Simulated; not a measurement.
# Mo2Al2B2, a composed functional: a self-consistent calculation at fixed positions

Program: an electronic-structure code (development build), plane waves with its own PAW datasets. The cell is disordered. It was generated, and needn't be a real material.

## Input

Lengths are in Å, energies in eV and positions fractional. Keys for the starting density, mixing and convergence are left out.

```yaml
crystal:
  lattice:
    - [3.805627, 0.74625, 0.255457]
    - [-0.068266, 3.701721, 0.549706]
    - [-0.539661, -0.07649, 5.149492]
  atoms:
    - { symbol: Mo, position: [0.546952, 0.803056, 0.711289] }
    - { symbol: Mo, position: [0.493508, 0.911679, 0.195172] }
    - { symbol: Al, position: [0.058571, 0.651947, 0.453032] }
    - { symbol: Al, position: [0.91216, 0.332502, 0.136024] }
    - { symbol: B, position: [0.952958, 0.148174, 0.597023] }
    - { symbol: B, position: [0.21865, 0.371203, 0.822517] }
kpoints:
  mp_grid: { grid: [5, 5, 4], shift: [0.5, 0.5, 0.5] }
magnetization:
  spin_polarized: false
scf:
  occupations: { method: fermi_dirac }
  lower_state_search: "off"
hamiltonian:
  pseudopotentials: { kind: paw }
  xc: { exchange: { rpbe: 0.19, pbe: 0.81 }, correlation: vwn5 }
basis:
  ecutwfc: 420
```

## Result

- Free energy: -11425.9191 eV per cell, -1904.3199 eV per atom (its zero depends on the PAW datasets)
- Energy extrapolated to zero smearing: -11425.8484 eV per cell
- Valence electrons: 40
- k-points at the start of the run: 50
- Spin: not polarised

Electrons near each atom are the smooth valence density's integral over a sphere (radii in Å: Mo 1.40, Al 1.40, B 1.15). The spheres may overlap, only waves up to 11 Å⁻¹ are summed, and the values aren't ionic charges.

| Atom | Electrons |
|---|---|
| Mo 1 | 13.02 |
| Mo 2 | 13.09 |
| Al 3 | 3.45 |
| Al 4 | 2.91 |
| B 5 | 3.02 |
| B 6 | 3.06 |

Long-wave Fourier components of the smooth valence density, as the integral over the cell of the density times exp(-iG·r), in electrons:

| h k l | d, Å | Re | Im |
|---|---|---|---|
| 0 0 1 | 5.121 | -0.33 | 1.86 |
| 1 0 0 | 3.814 | -14.5 | 1.23 |
| 0 1 0 | 3.643 | 9.62 | 10.9 |
| 0 1 1 | 3.192 | -1.34 | -4.96 |
| 1 0 -1 | 3.159 | -0.96 | -1.84 |
| 1 0 1 | 2.967 | -3.20 | -0.60 |
| 1 1 0 | 2.924 | -10.9 | -10.4 |
| 0 1 -1 | 2.786 | 2.33 | 3.08 |
| 1 1 1 | 2.613 | -0.77 | 1.54 |
| 0 0 2 | 2.561 | -10.7 | -7.39 |
| 1 1 -1 | 2.472 | -3.18 | -0.55 |
| 1 -1 0 | 2.416 | -4.72 | 10.6 |
| 1 -1 -1 | 2.310 | 2.42 | -5.71 |
| 0 1 2 | 2.252 | -0.57 | -11.1 |

This state isn't known to be the ground state.
